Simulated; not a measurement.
# Zn4Zr4, PBE: a self-consistent calculation at fixed positions

Program: an electronic-structure code (development build), plane waves with its own PAW datasets. The cell is disordered. It was generated, and needn't be a real material.

## Input

Lengths are in Å, energies in eV and positions fractional. Keys for the starting density, mixing and convergence are left out.

```yaml
crystal:
  lattice:
    - [5.80331, -0.253201, -0.213488]
    - [-0.461474, 5.484663, 0.520066]
    - [0.470282, 0.152, 5.053133]
  atoms:
    - { symbol: Zn, position: [0.860022, 0.637022, 0.145971] }
    - { symbol: Zn, position: [0.9745, 0.679368, 0.642224] }
    - { symbol: Zn, position: [0.222577, 0.016464, 0.397111] }
    - { symbol: Zn, position: [0.25673, 0.502344, 0.390059] }
    - { symbol: Zr, position: [0.520889, 0.720821, 0.727101] }
    - { symbol: Zr, position: [0.118159, 0.309184, 0.959307] }
    - { symbol: Zr, position: [0.582768, 0.150696, 0.031487] }
    - { symbol: Zr, position: [0.838324, 0.225281, 0.50031] }
kpoints:
  mp_grid: { grid: [3, 4, 4], shift: [0.0, 0.5, 0.5] }
magnetization:
  spin_polarized: false
scf:
  occupations: { method: fermi_dirac }
  lower_state_search: "off"
hamiltonian:
  pseudopotentials: { kind: paw }
  xc: pbe
basis:
  ecutwfc: 420
```

## Result

- Free energy: -30008.9136 eV per cell, -3751.1142 eV per atom (its zero depends on the PAW datasets)
- Energy extrapolated to zero smearing: -30008.7674 eV per cell
- Valence electrons: 96
- k-points at the start of the run: 24
- Spin: not polarised

Electrons near each atom are the smooth valence density's integral over a sphere (radii in Å: Zn 1.40, Zr 1.40). The spheres may overlap, only waves up to 11 Å⁻¹ are summed, and the values aren't ionic charges.

| Atom | Electrons |
|---|---|
| Zn 1 | 11.31 |
| Zn 2 | 11.66 |
| Zn 3 | 11.49 |
| Zn 4 | 11.51 |
| Zr 5 | 10.05 |
| Zr 6 | 10.20 |
| Zr 7 | 10.15 |
| Zr 8 | 10.26 |

Long-wave Fourier components of the smooth valence density, as its integral over the cell times exp(-iG·r), in electrons:

| h k l | d, Å | Re | Im |
|---|---|---|---|
| 1 0 0 | 5.749 | 13.1 | -3.56 |
| 0 1 0 | 5.439 | -9.71 | 0.12 |
| 0 0 1 | 5.031 | -9.23 | -3.56 |
| 1 -1 0 | 4.254 | -6.34 | -1.43 |
| 0 1 1 | 3.945 | -9.17 | -7.76 |
| 1 0 1 | 3.926 | -13.3 | 7.48 |
| 1 1 0 | 3.705 | -13.7 | 1.46 |
| 1 0 -1 | 3.660 | -0.92 | 13.2 |
| 0 1 -1 | 3.484 | 6.90 | -5.54 |
| 1 -1 -1 | 3.322 | 9.58 | -0.96 |
| 1 1 1 | 3.188 | -12.4 | 3.93 |
| 1 -1 1 | 3.179 | -6.31 | -2.88 |
| 2 0 0 | 2.874 | -3.44 | 1.84 |
| 1 1 -1 | 2.814 | -15.0 | 0.51 |

This state isn't known to be the ground state.
